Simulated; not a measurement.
# Fe2AlB2, r2SCAN: a self-consistent calculation at fixed positions

Program: an electronic-structure code (development build), plane waves with its own PAW datasets. The cell matches entry 4343330 of the Crystallography Open Database, at 0.993 times its volume per atom.

## Input

Lengths are in Å, energies in eV and positions fractional. Keys for the starting density, mixing and convergence are left out.

```yaml
crystal:
  lattice:
    - [1.45729755, 5.48617638, 0.0]
    - [1.45729755, -5.48617638, 0.0]
    - [0.0, 0.0, -2.84935414]
  atoms:
    - { symbol: Fe, position: [0.14596, 0.85404, 0.0] }
    - { symbol: Fe, position: [0.85404, 0.14596, 0.0] }
    - { symbol: Al, position: [0.5, 0.5, 0.5] }
    - { symbol: B, position: [0.7068, 0.2932, 0.5] }
    - { symbol: B, position: [0.2932, 0.7068, 0.5] }
kpoints:
  mp_grid: { grid: [6, 6, 6], shift: [0.5, 0.5, 0.5] }
magnetization:
  spin_polarized: false
scf:
  occupations: { method: fermi_dirac }
  lower_state_search: "off"
hamiltonian:
  pseudopotentials: { kind: paw }
  xc: r2scan
basis:
  ecutwfc: 500
```

## Result

- Free energy: -9826.0307 eV per cell, -1965.2061 eV per atom (its zero depends on the PAW datasets)
- Energy extrapolated to zero smearing: -9825.9518 eV per cell
- Valence electrons: 41
- k-points at the start of the run: 36
- Spin: not polarised

Electrons near each atom are the smooth valence density's integral over a sphere (radii in Å: Fe 1.40, Al 1.40, B 1.15). The spheres may overlap, only waves up to 11 Å⁻¹ are summed, and the values aren't ionic charges.

| Atom | Electrons |
|---|---|
| Fe 1 | 16.50 |
| Fe 2 | 16.50 |
| Al 3 | 2.59 |
| B 4 | 3.47 |
| B 5 | 3.47 |

Long-wave Fourier components of the smooth valence density, as its integral over the cell times exp(-iG·r), in electrons:

| h k l | d, Å | Re | Im |
|---|---|---|---|
| 1 -1 0 | 5.486 | -9.64 | 0.00 |
| 0 0 1 | 2.849 | 19.4 | 0.00 |
| 0 1 0 | 2.817 | 12.4 | 0.00 |
| 1 0 0 | 2.817 | 12.4 | 0.00 |
| 2 -2 0 | 2.743 | -17.3 | 0.00 |
| 1 -1 1 | 2.529 | -3.76 | 0.00 |
| 1 -1 -1 | 2.529 | -3.76 | 0.00 |
| 1 -2 0 | 2.279 | -16.3 | 0.00 |
| 2 -1 0 | 2.279 | -16.3 | 0.00 |
| 0 1 1 | 2.003 | 10.3 | 0.00 |
| 0 1 -1 | 2.003 | 10.3 | 0.00 |
| 1 0 1 | 2.003 | 10.3 | 0.00 |
| 1 0 -1 | 2.003 | 10.3 | 0.00 |
| 2 -2 1 | 1.976 | -14.6 | 0.00 |

This state isn't known to be the ground state.
